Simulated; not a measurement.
# CsF, PBE with spin-orbit coupling: a self-consistent calculation at fixed positions

Program: an electronic-structure code (development build), plane waves with its own PAW datasets. The cell is strained, with displaced atoms. It was generated, and needn't be a real material.

## Input

Lengths are in Å, energies in eV and positions fractional. Keys for the starting density, mixing and convergence are left out.

```yaml
crystal:
  lattice:
    - [0.013204, 3.056682, 2.993562]
    - [3.001372, 0.02532, 2.981447]
    - [3.007397, 3.050591, 0.019294]
  atoms:
    - { symbol: Cs, position: [0.014588, 0.014629, 0.985989] }
    - { symbol: F, position: [0.423021, 0.564295, 0.490223] }
kpoints:
  mp_grid: { grid: [5, 5, 5], shift: [0.5, 0.5, 0.5] }
magnetization:
  noncollinear: true
  spin_orbit: true
scf:
  occupations: { method: fermi_dirac }
hamiltonian:
  pseudopotentials: { kind: paw_fr }
  xc: pbe
basis:
  ecutwfc: 420
```

## Result

- Free energy: -6485.8237 eV per cell, -3242.9118 eV per atom (its zero depends on the PAW datasets)
- Energy extrapolated to zero smearing: -6485.8237 eV per cell
- Valence electrons: 16
- k-points at the start of the run: 63
- Spin: spinor wavefunctions, with every site's spin moment under 0.01 μB

Electrons near each atom are the smooth valence density's integral over a sphere (radii in Å: Cs 1.40, F 0.96). The spheres may overlap, only waves up to 11 Å⁻¹ are summed, and the values aren't ionic charges.

| Atom | Electrons |
|---|---|
| Cs 1 | 6.71 |
| F 2 | 6.67 |

Long-wave Fourier components of the smooth valence density, as the integral over the cell of the density times exp(-iG·r), in electrons:

| h k l | d, Å | Re | Im |
|---|---|---|---|
| 1 1 1 | 3.492 | -2.04 | -1.21 |
| 1 0 0 | 3.472 | -1.43 | -3.13 |
| 0 0 1 | 3.462 | -2.12 | -0.03 |
| 0 1 0 | 3.454 | -1.66 | 1.99 |
| 1 0 1 | 3.041 | 7.94 | 2.92 |
| 0 1 1 | 2.998 | 8.30 | -1.90 |
| 1 1 0 | 2.978 | 8.50 | -0.10 |
| 1 1 2 | 2.142 | 5.14 | 0.85 |
| 2 1 1 | 2.139 | 4.39 | 2.33 |
| 1 -1 0 | 2.128 | 3.60 | 3.30 |
| 0 1 -1 | 2.116 | 4.65 | -2.06 |
| 1 2 1 | 2.115 | 4.95 | -1.26 |
| 1 0 -1 | 2.110 | 4.70 | 1.57 |
| 2 1 2 | 1.837 | -2.51 | -2.30 |

This state isn't known to be the ground state.
